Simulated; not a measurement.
# Hg2P2S2, r2SCAN: a self-consistent calculation at fixed positions

Program: an electronic-structure code (development build), plane waves with its own PAW datasets. The cell is a known structure type with other elements put in, at an estimated volume, with no exact symmetry. It was generated, and needn't be a real material.

## Input

Lengths are in Å, energies in eV and positions fractional. Keys for the starting density, mixing and convergence are left out.

```yaml
crystal:
  lattice:
    - [0.02482837, 0.015006, 5.0791319]
    - [3.78775995, -0.03391916, 0.01806553]
    - [1.82286155, 6.24830145, -2.51166847]
  atoms:
    - { symbol: Hg, position: [0.606452, 0.921654, 0.240717] }
    - { symbol: Hg, position: [0.340028, 0.035963, 0.721031] }
    - { symbol: P, position: [0.352155, 0.383435, 0.985778] }
    - { symbol: P, position: [0.766061, 0.43754, 0.024784] }
    - { symbol: S, position: [0.22799, 0.765448, 0.454249] }
    - { symbol: S, position: [0.755813, 0.215796, 0.583105] }
kpoints:
  mp_grid: { grid: [4, 5, 3], shift: [0.0, 0.0, 0.0] }
magnetization:
  spin_polarized: false
scf:
  occupations: { method: tetrahedron }
  lower_state_search: "off"
hamiltonian:
  pseudopotentials: { kind: paw }
  xc: r2scan
basis:
  ecutwfc: 500
```

## Result

- Free energy: -30980.4148 eV per cell, -5163.4025 eV per atom (its zero depends on the PAW datasets)
- Valence electrons: 62
- k-points at the start of the run: 31
- Spin: not polarised

Electrons near each atom are the smooth valence density's integral over a sphere (radii in Å: Hg 1.40, P 1.39, S 1.32). The spheres may overlap, only waves up to 11 Å⁻¹ are summed, and the values aren't ionic charges.

| Atom | Electrons |
|---|---|
| Hg 1 | 18.82 |
| Hg 2 | 18.83 |
| P 3 | 5.18 |
| P 4 | 4.56 |
| S 5 | 5.33 |
| S 6 | 5.13 |

Long-wave Fourier components of the smooth valence density, as its integral over the cell times exp(-iG·r), in electrons:

| h k l | d, Å | Re | Im |
|---|---|---|---|
| 0 0 1 | 6.272 | -3.54 | 0.58 |
| 1 0 0 | 4.718 | -22.2 | -2.97 |
| 1 0 -1 | 4.698 | -22.3 | 0.14 |
| 0 1 0 | 3.644 | 23.5 | 1.00 |
| 0 1 1 | 3.607 | 5.73 | -0.39 |
| 1 0 1 | 3.238 | 16.3 | 6.27 |
| 1 0 -2 | 3.219 | 14.1 | -1.97 |
| 0 0 2 | 3.136 | -17.4 | -7.26 |
| 1 1 0 | 3.050 | -15.7 | -5.92 |
| 1 -1 -1 | 3.022 | -16.2 | 0.97 |
| 0 1 -1 | 2.833 | -14.6 | -2.25 |
| 0 1 2 | 2.782 | -26.1 | -9.02 |
| 1 1 -1 | 2.755 | -12.4 | -2.37 |
| 1 -1 0 | 2.742 | -11.9 | -1.33 |

This state isn't known to be the ground state.
